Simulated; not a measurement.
# Ni2S2, a composed functional: a self-consistent calculation at fixed positions

Program: an electronic-structure code (development build), plane waves with its own PAW datasets. The cell is a known structure type with other elements put in, then strained and with its atoms displaced. It was generated, and needn't be a real material.

## Input

Lengths are in Å, energies in eV and positions fractional. Keys for the starting density, mixing and convergence are left out.

```yaml
crystal:
  lattice:
    - [3.318077, 0.086616, 0.007422]
    - [-1.584027, 2.910246, 0.053098]
    - [0.011375, 0.10053, 5.0195]
  atoms:
    - { symbol: Ni, position: [0.016773, 0.128088, 0.930528], spin: 2.0 }
    - { symbol: Ni, position: [0.00678, 0.047051, 0.487411], spin: 2.0 }
    - { symbol: S, position: [0.40068, 0.722922, 0.273377], spin: 0.0 }
    - { symbol: S, position: [0.739283, 0.419506, 0.754582], spin: 0.0 }
kpoints:
  mp_grid: { grid: [6, 6, 4], shift: [0, 0, 0] }
magnetization:
  spin_polarized: true
scf:
  occupations: { method: fermi_dirac }
hamiltonian:
  pseudopotentials: { kind: paw }
  xc: { preset: r2scan0, exx: 0.191 }
basis:
  ecutwfc: 500
```

## Result

- Free energy: -13497.6477 eV per cell, -3374.4119 eV per atom (its zero depends on the PAW datasets)
- Energy extrapolated to zero smearing: -13497.6466 eV per cell
- Valence electrons: 48
- k-points at the start of the run: 76
- Spin: collinear
- Total spin moment of the cell: about 0.0 μB

Electrons near each atom are the smooth valence density's integral over a sphere (radii in Å: Ni 1.38, S 1.32). The spheres may overlap, only waves up to 11 Å⁻¹ are summed, and the values aren't ionic charges. The spin moments are the program's own, from other spheres that don't overlap.

| Atom | Electrons | Spin moment, μB |
|---|---|---|
| Ni 1 | 18.45 | -1.19 |
| Ni 2 | 18.32 | 1.29 |
| S 3 | 5.71 | 0.02 |
| S 4 | 6.33 | -0.04 |

Long-wave Fourier components of the smooth valence density, as its integral over the cell times exp(-iG·r), in electrons:

| h k l | d, Å | Re | Im |
|---|---|---|---|
| 0 0 1 | 5.017 | -2.00 | 5.53 |
| 1 0 0 | 2.955 | 24.6 | -0.87 |
| 0 1 0 | 2.949 | 19.5 | -12.3 |
| 1 -1 0 | 2.828 | 20.7 | 11.8 |
| 0 1 1 | 2.587 | 2.35 | -3.54 |
| 1 0 1 | 2.571 | -3.57 | 5.32 |
| 1 0 -1 | 2.522 | 1.46 | -6.09 |
| 0 0 2 | 2.508 | 16.4 | 12.1 |
| 0 1 -1 | 2.500 | -10.2 | -6.16 |
| 1 -1 -1 | 2.481 | -3.31 | 0.80 |
| 1 -1 1 | 2.447 | -3.27 | 6.84 |
| 0 1 2 | 1.949 | 21.0 | -1.02 |
| 1 0 2 | 1.934 | 18.1 | 7.89 |
| 1 -1 -2 | 1.892 | 20.4 | -0.65 |

This state isn't known to be the ground state.
